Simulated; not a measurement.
# Pd4Ce2In2, PBE: a self-consistent calculation at fixed positions

Program: an electronic-structure code (development build), plane waves with its own PAW datasets. The cell matches entry 1528222 of the Crystallography Open Database, at 0.971 times its volume per atom.

## Input

Lengths are in Å, energies in eV and positions fractional. Keys for the starting density, mixing and convergence are left out.

```yaml
crystal:
  lattice:
    - [4.58268697, 0.0, 0.0]
    - [-2.29134349, 3.96872061, 0.0]
    - [0.0, 0.0, 9.10902131]
  atoms:
    - { symbol: Pd, position: [0.3333, 0.6667, 0.5775] }
    - { symbol: Pd, position: [0.6666, 0.3333, 0.0775] }
    - { symbol: Pd, position: [0.3333, 0.6667, 0.9225] }
    - { symbol: Pd, position: [0.6667, 0.3334, 0.4225] }
    - { symbol: Ce, position: [0.3333, 0.6667, 0.25] }
    - { symbol: Ce, position: [0.6666, 0.3333, 0.75] }
    - { symbol: In, position: [0.0, 0.0, 0.0] }
    - { symbol: In, position: [0.0, 0.0, 0.5] }
kpoints:
  mp_grid: { grid: [5, 5, 2], shift: [0.0, 0.0, 0.5] }
magnetization:
  spin_polarized: true
scf:
  occupations: { method: fermi_dirac }
hamiltonian:
  pseudopotentials: { kind: paw }
  xc: pbe
basis:
  ecutwfc: 420
```

## Result

- Free energy: -52244.1082 eV per cell, -6530.5135 eV per atom (its zero depends on the PAW datasets)
- Energy extrapolated to zero smearing: -52243.8754 eV per cell
- Valence electrons: 122
- k-points at the start of the run: 25
- Spin: collinear
- Total spin moment of the cell: about 1.6 μB

Electrons near each atom are the smooth valence density's integral over a sphere (radii in Å: Pd 1.40, Ce 1.40, In 1.40). The spheres may overlap, only waves up to 11 Å⁻¹ are summed, and the values aren't ionic charges. The spin moments are the program's own, from other spheres that don't overlap.

| Atom | Electrons | Spin moment, μB |
|---|---|---|
| Pd 1 | 17.39 | 0.00 |
| Pd 2 | 17.39 | 0.00 |
| Pd 3 | 17.39 | 0.00 |
| Pd 4 | 17.39 | 0.00 |
| Ce 5 | 9.35 | 0.69 |
| Ce 6 | 9.35 | 0.69 |
| In 7 | 11.67 | 0.01 |
| In 8 | 11.66 | 0.01 |

Long-wave Fourier components of the smooth valence density, as its integral over the cell times exp(-iG·r), in electrons:

| h k l | d, Å | Re | Im |
|---|---|---|---|
| 0 0 2 | 4.554 | 38.0 | 0.00 |
| 1 -1 0 | 3.969 | -16.0 | -0.01 |
| 1 0 0 | 3.969 | -16.0 | -0.01 |
| 0 1 0 | 3.969 | -16.0 | 0.00 |
| 1 -1 1 | 3.638 | -11.1 | 0.00 |
| 1 -1 -1 | 3.638 | 11.1 | 0.00 |
| 1 0 1 | 3.638 | 11.1 | 0.00 |
| 1 0 -1 | 3.638 | -11.1 | 0.00 |
| 0 1 1 | 3.638 | -11.1 | 0.00 |
| 0 1 -1 | 3.638 | 11.1 | -0.01 |
| 1 -1 2 | 2.992 | 6.54 | 0.00 |
| 1 -1 -2 | 2.992 | 6.54 | 0.00 |
| 1 0 2 | 2.992 | 6.54 | 0.00 |
| 1 0 -2 | 2.992 | 6.55 | -0.01 |

This state isn't known to be the ground state. An open f shell has many self-consistent states, and a run often ends in a higher one.
